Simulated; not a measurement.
# Ce2S2I2, r2SCAN: a self-consistent calculation at fixed positions

Program: an electronic-structure code (development build), plane waves with its own PAW datasets. The cell is a known structure type with other elements put in, at an estimated volume. It was generated, and needn't be a real material.

## Input

Lengths are in Å, energies in eV and positions fractional. Keys for the starting density, mixing and convergence are left out.

```yaml
crystal:
  lattice:
    - [4.645026, 0.0, 0.0]
    - [-2.322513, 4.022713, 0.0]
    - [0.0, -2.681805, 11.111154]
  atoms:
    - { symbol: Ce, position: [0.3815, 0.763, 0.1445] }
    - { symbol: Ce, position: [0.6185, 0.237, 0.8555] }
    - { symbol: S, position: [0.3017, 0.6034, 0.9051] }
    - { symbol: S, position: [0.6983, 0.3966, 0.0949] }
    - { symbol: I, position: [0.1159, 0.2318, 0.3477] }
    - { symbol: I, position: [0.8841, 0.7682, 0.6523] }
kpoints:
  mp_grid: { grid: [5, 5, 2], shift: [0.0, 0.0, 0.5] }
magnetization:
  spin_polarized: false
scf:
  occupations: { method: fermi_dirac }
  lower_state_search: standard
hamiltonian:
  pseudopotentials: { kind: paw }
  xc: r2scan
basis:
  ecutwfc: 500
```

## Result

- Free energy: -30058.5961 eV per cell, -5009.7660 eV per atom (its zero depends on the PAW datasets)
- Energy extrapolated to zero smearing: -30058.3551 eV per cell
- Valence electrons: 70
- k-points at the start of the run: 15
- Spin: not polarised

Electrons near each atom are the smooth valence density's integral over a sphere (radii in Å: Ce 1.40, S 1.32, I 1.40). The spheres may overlap, only waves up to 11 Å⁻¹ are summed, and the values aren't ionic charges.

| Atom | Electrons |
|---|---|
| Ce 1 | 9.30 |
| Ce 2 | 9.30 |
| S 3 | 5.55 |
| S 4 | 5.55 |
| I 5 | 15.08 |
| I 6 | 15.08 |

Long-wave Fourier components of the smooth valence density, as its integral over the cell times exp(-iG·r), in electrons:

| h k l | d, Å | Re | Im |
|---|---|---|---|
| 0 0 1 | 11.111 | 4.08 | 0.00 |
| 0 0 2 | 5.556 | -10.2 | 0.00 |
| 0 1 -1 | 3.994 | 6.33 | 0.00 |
| 1 0 0 | 3.994 | 6.33 | 0.00 |
| 1 -1 0 | 3.994 | 6.33 | 0.00 |
| 0 1 0 | 3.910 | -2.28 | 0.00 |
| 1 0 -1 | 3.910 | -2.28 | 0.00 |
| 1 -1 1 | 3.910 | -2.28 | 0.00 |
| 0 0 3 | 3.704 | 10.3 | 0.00 |
| 1 0 1 | 3.623 | -32.7 | 0.00 |
| 1 -1 -1 | 3.623 | -32.7 | 0.00 |
| 0 1 -2 | 3.623 | -32.7 | 0.00 |
| 0 1 1 | 3.444 | -17.2 | 0.00 |
| 1 0 -2 | 3.444 | -17.2 | 0.00 |

This state isn't known to be the ground state.
